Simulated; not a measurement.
# Ga2H2Sr, r2SCAN: a self-consistent calculation at fixed positions

Program: an electronic-structure code (development build), plane waves with its own PAW datasets. The cell matches entry 4123997 of the Crystallography Open Database, at 1.036 times its volume per atom.

## Input

Lengths are in Å, energies in eV and positions fractional. Keys for the starting density, mixing and convergence are left out.

```yaml
crystal:
  lattice:
    - [2.222962, 3.850281, 0.0]
    - [-2.222962, 3.850281, 0.0]
    - [0.0, 0.0, 4.755394]
  atoms:
    - { symbol: Ga, position: [0.3333, 0.3334, 0.4656] }
    - { symbol: Ga, position: [0.6667, 0.6666, 0.5344] }
    - { symbol: H, position: [0.3333, 0.3334, 0.1067] }
    - { symbol: H, position: [0.6667, 0.6666, 0.8933] }
    - { symbol: Sr, position: [0.0, 0.0, 0.0] }
kpoints:
  mp_grid: { grid: [5, 5, 4], shift: [0.0, 0.0, 0.0] }
magnetization:
  spin_polarized: false
scf:
  occupations: { method: cold, width: 0.0268 }
  lower_state_search: "off"
hamiltonian:
  pseudopotentials: { kind: paw }
  xc: r2scan
basis:
  ecutwfc: 500
```

## Result

- Free energy: -11170.0538 eV per cell, -2234.0108 eV per atom (its zero depends on the PAW datasets)
- Energy extrapolated to zero smearing: -11170.0536 eV per cell
- Valence electrons: 38
- k-points at the start of the run: 33
- Spin: not polarised

Electrons near each atom are the smooth valence density's integral over a sphere (radii in Å: Ga 1.40, H 0.66, Sr 1.40). The spheres may overlap, only waves up to 11 Å⁻¹ are summed, and the values aren't ionic charges.

| Atom | Electrons |
|---|---|
| Ga 1 | 12.22 |
| Ga 2 | 12.22 |
| H 3 | 0.67 |
| H 4 | 0.67 |
| Sr 5 | 7.98 |

Long-wave Fourier components of the smooth valence density, as its integral over the cell times exp(-iG·r), in electrons:

| h k l | d, Å | Re | Im |
|---|---|---|---|
| 0 0 1 | 4.755 | -13.4 | 0.00 |
| 0 1 0 | 3.850 | -5.22 | 0.00 |
| 1 0 0 | 3.850 | -5.21 | 0.00 |
| 1 1 0 | 3.850 | -5.21 | 0.00 |
| 0 1 1 | 2.992 | 8.75 | 0.00 |
| 0 1 -1 | 2.992 | 17.0 | 0.00 |
| 1 0 1 | 2.992 | 8.74 | 0.00 |
| 1 0 -1 | 2.992 | 17.0 | 0.00 |
| 1 1 1 | 2.992 | 17.0 | 0.00 |
| 1 1 -1 | 2.992 | 8.74 | 0.00 |
| 0 0 2 | 2.378 | 18.0 | 0.00 |
| 1 2 0 | 2.223 | 18.9 | 0.00 |
| 1 -1 0 | 2.223 | 18.9 | 0.00 |
| 2 1 0 | 2.223 | 18.9 | 0.00 |

This state isn't known to be the ground state.
